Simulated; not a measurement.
# CSH2, PBE: a self-consistent calculation at fixed positions

Program: an electronic-structure code (development build), plane waves with its own PAW datasets. The system is an isolated atom, molecule or cluster in a periodic box.

## Input

Lengths are in Å, energies in eV and positions fractional. Keys for the starting density, mixing and convergence are left out.

```yaml
crystal:
  lattice:
    - [10.526901, 0.0, 0.0]
    - [0.0, 9.694822, 0.0]
    - [0.0, 0.0, 9.453981]
  atoms:
    - { symbol: C, position: [0.570047866, 0.521456155, 0.429588708], spin: 2.0 }
    - { symbol: S, position: [0.422924168, 0.443623324, 0.430589033], spin: 0.0 }
    - { symbol: H, position: [0.597459607, 0.556783159, 0.533082104], spin: 0.0 }
    - { symbol: H, position: [0.402540393, 0.443216841, 0.570411292], spin: 0.0 }
kpoints:
  mp_grid: { grid: [1, 1, 1], shift: [0.0, 0.0, 0.0] }
magnetization:
  spin_polarized: true
scf:
  occupations: { method: gaussian, width: 0.098 }
hamiltonian:
  pseudopotentials: { kind: paw }
  xc: pbe
basis:
  ecutwfc: 420
```

## Result

- Free energy: -1181.5431 eV per cell, -295.3858 eV per atom (its zero depends on the PAW datasets)
- Energy extrapolated to zero smearing: -1181.5431 eV per cell
- Valence electrons: 12
- k-points at the start of the run: 1
- Spin: collinear, with every site's spin moment under 0.01 μB

Electrons near each atom are the smooth valence density's integral over a sphere (radii in Å: C 1.06, S 1.32, H 0.66). The spheres may overlap, only waves up to 11 Å⁻¹ are summed, and the values aren't ionic charges.

| Atom | Electrons |
|---|---|
| C 1 | 3.83 |
| S 2 | 5.68 |
| H 3 | 0.89 |
| H 4 | 0.78 |

Long-wave Fourier components of the smooth valence density, as its integral over the cell times exp(-iG·r), in electrons:

| h k l | d, Å | Re | Im |
|---|---|---|---|
| 1 0 0 | 10.527 | -9.94 | -0.81 |
| 0 1 0 | 9.695 | -10.7 | -1.34 |
| 0 0 1 | 9.454 | -10.1 | -3.56 |
| 1 1 0 | 7.131 | 7.49 | 1.68 |
| 1 -1 0 | 7.131 | 10.3 | -0.53 |
| 1 0 1 | 7.034 | 8.28 | 3.64 |
| 1 0 -1 | 7.034 | 8.50 | -2.31 |
| 0 1 1 | 6.769 | 8.60 | 4.27 |
| 0 1 -1 | 6.769 | 9.46 | -2.06 |
| 1 1 1 | 5.693 | -5.94 | -3.70 |
| 1 1 -1 | 5.693 | -6.73 | 0.94 |
| 1 -1 1 | 5.693 | -9.00 | -2.54 |
| 1 -1 -1 | 5.693 | -8.37 | 3.42 |
| 2 0 0 | 5.263 | 5.19 | 1.00 |

This state isn't known to be the ground state.
